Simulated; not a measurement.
# Ge14Ba7Al14, r2SCAN: a self-consistent calculation at fixed positions

Program: an electronic-structure code (development build), plane waves with its own PAW datasets. The cell is a slab in vacuum. It was generated, and needn't be a real material.

## Input

Lengths are in Å, energies in eV and positions fractional. Keys for the starting density, mixing and convergence are left out.

```yaml
crystal:
  lattice:
    - [4.383717, 0.0, 0.0]
    - [-2.068025, -7.008249, 0.0]
    - [0.0, 0.0, 40.568957]
  atoms:
    - { symbol: Ge, position: [0.825396, 0.43472, 0.081763] }
    - { symbol: Ge, position: [0.786005, 0.586888, 0.180762] }
    - { symbol: Ge, position: [0.942572, 0.792194, 0.293464] }
    - { symbol: Ge, position: [0.051466, 0.967592, 0.39472] }
    - { symbol: Ge, position: [0.034908, 0.092857, 0.491096] }
    - { symbol: Ge, position: [0.208134, 0.255129, 0.600356] }
    - { symbol: Ge, position: [0.317645, 0.497234, 0.69677] }
    - { symbol: Ge, position: [0.410702, 0.755973, 0.011828] }
    - { symbol: Ge, position: [0.45015, 0.91632, 0.117451] }
    - { symbol: Ge, position: [0.554075, 0.112125, 0.219793] }
    - { symbol: Ge, position: [0.668071, 0.252361, 0.322103] }
    - { symbol: Ge, position: [0.730436, 0.447372, 0.415513] }
    - { symbol: Ge, position: [0.883169, 0.650728, 0.520644] }
    - { symbol: Ge, position: [0.944605, 0.763323, 0.626575] }
    - { symbol: Ba, position: [0.015222, 0.065417, 0.049857] }
    - { symbol: Ba, position: [0.160271, 0.277824, 0.148013] }
    - { symbol: Ba, position: [0.170471, 0.384368, 0.262835] }
    - { symbol: Ba, position: [0.376959, 0.622615, 0.359041] }
    - { symbol: Ba, position: [0.425511, 0.804836, 0.454383] }
    - { symbol: Ba, position: [0.42269, 0.944335, 0.555291] }
    - { symbol: Ba, position: [0.668377, 0.147834, 0.664988] }
    - { symbol: Al, position: [0.283604, 0.610073, 0.078584] }
    - { symbol: Al, position: [0.421645, 0.765161, 0.171309] }
    - { symbol: Al, position: [0.544998, 0.963375, 0.279061] }
    - { symbol: Al, position: [0.603798, 0.180572, 0.380397] }
    - { symbol: Al, position: [0.707467, 0.298979, 0.482253] }
    - { symbol: Al, position: [0.801655, 0.494395, 0.580872] }
    - { symbol: Al, position: [0.862546, 0.709923, 0.679933] }
    - { symbol: Al, position: [0.716028, 0.555465, 0.026023] }
    - { symbol: Al, position: [0.89932, 0.714708, 0.123641] }
    - { symbol: Al, position: [0.972929, 0.91546, 0.227538] }
    - { symbol: Al, position: [0.035854, 0.083461, 0.326864] }
    - { symbol: Al, position: [0.172047, 0.256083, 0.432824] }
    - { symbol: Al, position: [0.188729, 0.414144, 0.534422] }
    - { symbol: Al, position: [0.366005, 0.577039, 0.635807] }
kpoints:
  mp_grid: { grid: [4, 3, 1], shift: [0.0, 0.5, 0.0] }
magnetization:
  spin_polarized: false
scf:
  occupations: { method: gaussian, width: 0.0491 }
  lower_state_search: "off"
hamiltonian:
  pseudopotentials: { kind: paw }
  xc: r2scan
basis:
  ecutwfc: 500
```

## Result

- Free energy: -109563.9761 eV per cell, -3130.3993 eV per atom (its zero depends on the PAW datasets)
- Energy extrapolated to zero smearing: -109563.9670 eV per cell
- Valence electrons: 308
- k-points at the start of the run: 7
- Spin: not polarised

Electrons near each atom are the smooth valence density's integral over a sphere (radii in Å: Ge 1.40, Ba 1.40, Al 1.40). The spheres may overlap, only waves up to 11 Å⁻¹ are summed, and the values aren't ionic charges.

| Atom | Electrons |
|---|---|
| Ge 1 | 13.31 |
| Ge 2 | 13.08 |
| Ge 3 | 13.07 |
| Ge 4 | 13.02 |
| Ge 5 | 13.05 |
| Ge 6 | 12.86 |
| Ge 7 | 12.81 |
| Ge 8 | 12.86 |
| Ge 9 | 13.09 |
| Ge 10 | 12.99 |
| Ge 11 | 13.25 |
| Ge 12 | 13.11 |
| Ge 13 | 12.94 |
| Ge 14 | 13.19 |
| Ba 15 | 7.32 |
| Ba 16 | 7.33 |
| Ba 17 | 7.36 |
| Ba 18 | 7.36 |
| Ba 19 | 7.37 |
| Ba 20 | 7.38 |
| Ba 21 | 7.30 |
| Al 22 | 2.36 |
| Al 23 | 2.09 |
| Al 24 | 2.09 |
| Al 25 | 2.18 |
| Al 26 | 1.93 |
| Al 27 | 1.90 |
| Al 28 | 2.14 |
| Al 29 | 1.98 |
| Al 30 | 2.16 |
| Al 31 | 1.87 |
| Al 32 | 2.18 |
| Al 33 | 2.06 |
| Al 34 | 1.90 |
| Al 35 | 2.11 |

Long-wave Fourier components of the smooth valence density, as the integral over the cell of the density times exp(-iG·r), in electrons:

| h k l | d, Å | Re | Im |
|---|---|---|---|
| 0 0 1 | 40.569 | -66.0 | -84.0 |
| 0 0 2 | 20.285 | 17.4 | -59.9 |
| 0 0 3 | 13.523 | 21.6 | -14.4 |
| 0 0 4 | 10.142 | -17.9 | -5.36 |
| 0 0 5 | 8.114 | -7.41 | -20.7 |
| 0 1 0 | 7.008 | -2.42 | 9.76 |
| 0 1 1 | 6.906 | -9.75 | -3.10 |
| 0 1 -1 | 6.906 | -1.09 | 22.9 |
| 0 0 6 | 6.761 | 14.2 | -3.98 |
| 0 1 2 | 6.624 | 15.0 | 28.0 |
| 0 1 -2 | 6.624 | 2.98 | 6.46 |
| 0 1 3 | 6.222 | -5.80 | 16.1 |
| 0 1 -3 | 6.222 | -11.2 | -7.66 |
| 0 0 7 | 5.796 | 2.48 | 1.15 |

This state isn't known to be the ground state.
